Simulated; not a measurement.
# KH, a composed functional: a self-consistent calculation at fixed positions

Program: an electronic-structure code (development build), plane waves with its own PAW datasets. The cell is strained, with displaced atoms. It was generated, and needn't be a real material.

## Input

Lengths are in Å, energies in eV and positions fractional. Keys for the starting density, mixing and convergence are left out.

```yaml
crystal:
  lattice:
    - [0.015182, 2.883772, 2.895036]
    - [2.903212, 0.007373, 2.902845]
    - [2.911234, 2.899602, -0.000648]
  atoms:
    - { symbol: K, position: [0.131713, 0.980362, 0.018442] }
    - { symbol: H, position: [0.430366, 0.579097, 0.482228] }
kpoints:
  mp_grid: { grid: [3, 3, 3], shift: [0, 0, 0] }
magnetization:
  spin_polarized: false
scf:
  occupations: { method: fermi_dirac }
hamiltonian:
  pseudopotentials: { kind: paw }
  xc: { preset: r2scan0, exx: 0.202 }
basis:
  ecutwfc: 500
```

## Result

The hybrid ran on the mesh above. Its free energy and density were then corrected to a 5×5×5 mesh, by adding the change that an r2SCAN run showed between the two meshes.

- Free energy: -1558.6624 eV per cell, -779.3312 eV per atom (its zero depends on the PAW datasets)
- Valence electrons: 10
- k-points at the start of the run: 14
- Spin: not polarised

Electrons near each atom are the smooth valence density's integral over a sphere (radii in Å: K 1.40, H 0.66). The spheres may overlap, only waves up to 11 Å⁻¹ are summed, and the values aren't ionic charges.

| Atom | Electrons |
|---|---|
| K 1 | 7.85 |
| H 2 | 0.62 |

Long-wave Fourier components of the smooth valence density, as its integral over the cell times exp(-iG·r), in electrons:

| h k l | d, Å | Re | Im |
|---|---|---|---|
| 0 0 1 | 3.353 | 4.54 | -0.72 |
| 1 1 1 | 3.352 | 2.84 | -4.08 |
| 0 1 0 | 3.341 | 4.64 | 1.12 |
| 1 0 0 | 3.329 | 2.89 | -4.45 |
| 0 1 1 | 2.900 | 5.69 | -0.28 |
| 1 1 0 | 2.899 | 4.59 | -3.23 |
| 1 0 1 | 2.888 | 3.64 | -3.54 |
| 1 1 2 | 2.054 | 2.32 | -2.42 |
| 1 2 1 | 2.053 | 2.80 | -2.19 |
| 0 1 -1 | 2.049 | 3.40 | 0.45 |
| 1 0 -1 | 2.048 | 2.77 | -1.86 |
| 2 1 1 | 2.043 | 0.20 | -2.85 |
| 1 -1 0 | 2.038 | 2.07 | -2.11 |
| 1 2 2 | 1.752 | 1.21 | -1.48 |

This state isn't known to be the ground state.
